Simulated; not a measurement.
# Cu2CaS2, r2SCAN: a self-consistent calculation at fixed positions

Program: an electronic-structure code (development build), plane waves with its own PAW datasets. The cell matches entry 4001658 of the Crystallography Open Database, at 0.978 times its volume per atom.

## Input

Lengths are in Å, energies in eV and positions fractional. Keys for the starting density, mixing and convergence are left out.

```yaml
crystal:
  lattice:
    - [3.91148142, 0.0, 0.0]
    - [-1.95574071, 3.38744219, 0.0]
    - [0.0, 0.0, 6.47578511]
  atoms:
    - { symbol: Cu, position: [0.3333, 0.6667, 0.37649] }
    - { symbol: Cu, position: [0.6667, 0.3333, 0.62351] }
    - { symbol: Ca, position: [0.0, 0.0, 0.0] }
    - { symbol: S, position: [0.3333, 0.6667, 0.7463] }
    - { symbol: S, position: [0.6667, 0.3333, 0.2537] }
kpoints:
  mp_grid: { grid: [5, 5, 3], shift: [0.0, 0.0, 0.0] }
magnetization:
  spin_polarized: true
scf:
  occupations: { method: fermi_dirac }
hamiltonian:
  pseudopotentials: { kind: paw }
  xc: r2scan
basis:
  ecutwfc: 500
```

## Result

- Free energy: -16901.2667 eV per cell, -3380.2533 eV per atom (its zero depends on the PAW datasets)
- Energy extrapolated to zero smearing: -16901.2667 eV per cell
- Valence electrons: 60
- k-points at the start of the run: 24
- Spin: collinear, with every site's spin moment under 0.01 μB

Electrons near each atom are the smooth valence density's integral over a sphere (radii in Å: Cu 1.40, Ca 1.40, S 1.32). The spheres may overlap, only waves up to 11 Å⁻¹ are summed, and the values aren't ionic charges.

| Atom | Electrons |
|---|---|
| Cu 1 | 18.66 |
| Cu 2 | 18.66 |
| Ca 3 | 8.49 |
| S 4 | 5.53 |
| S 5 | 5.53 |

Long-wave Fourier components of the smooth valence density, as its integral over the cell times exp(-iG·r), in electrons:

| h k l | d, Å | Re | Im |
|---|---|---|---|
| 0 0 1 | 6.476 | -17.1 | 0.00 |
| 1 -1 0 | 3.387 | -12.4 | 0.00 |
| 1 0 0 | 3.387 | -12.4 | 0.00 |
| 0 1 0 | 3.387 | -12.4 | 0.00 |
| 0 0 2 | 3.238 | 0.51 | 0.00 |
| 1 -1 1 | 3.002 | 29.2 | 0.00 |
| 1 -1 -1 | 3.002 | 2.93 | 0.00 |
| 1 0 1 | 3.002 | 2.92 | 0.00 |
| 1 0 -1 | 3.002 | 29.2 | 0.00 |
| 0 1 1 | 3.002 | 29.2 | 0.00 |
| 0 1 -1 | 3.002 | 2.92 | 0.00 |
| 1 -1 2 | 2.341 | -16.4 | 0.00 |
| 1 -1 -2 | 2.341 | 27.8 | 0.00 |
| 1 0 2 | 2.341 | 27.8 | 0.00 |

This state isn't known to be the ground state.
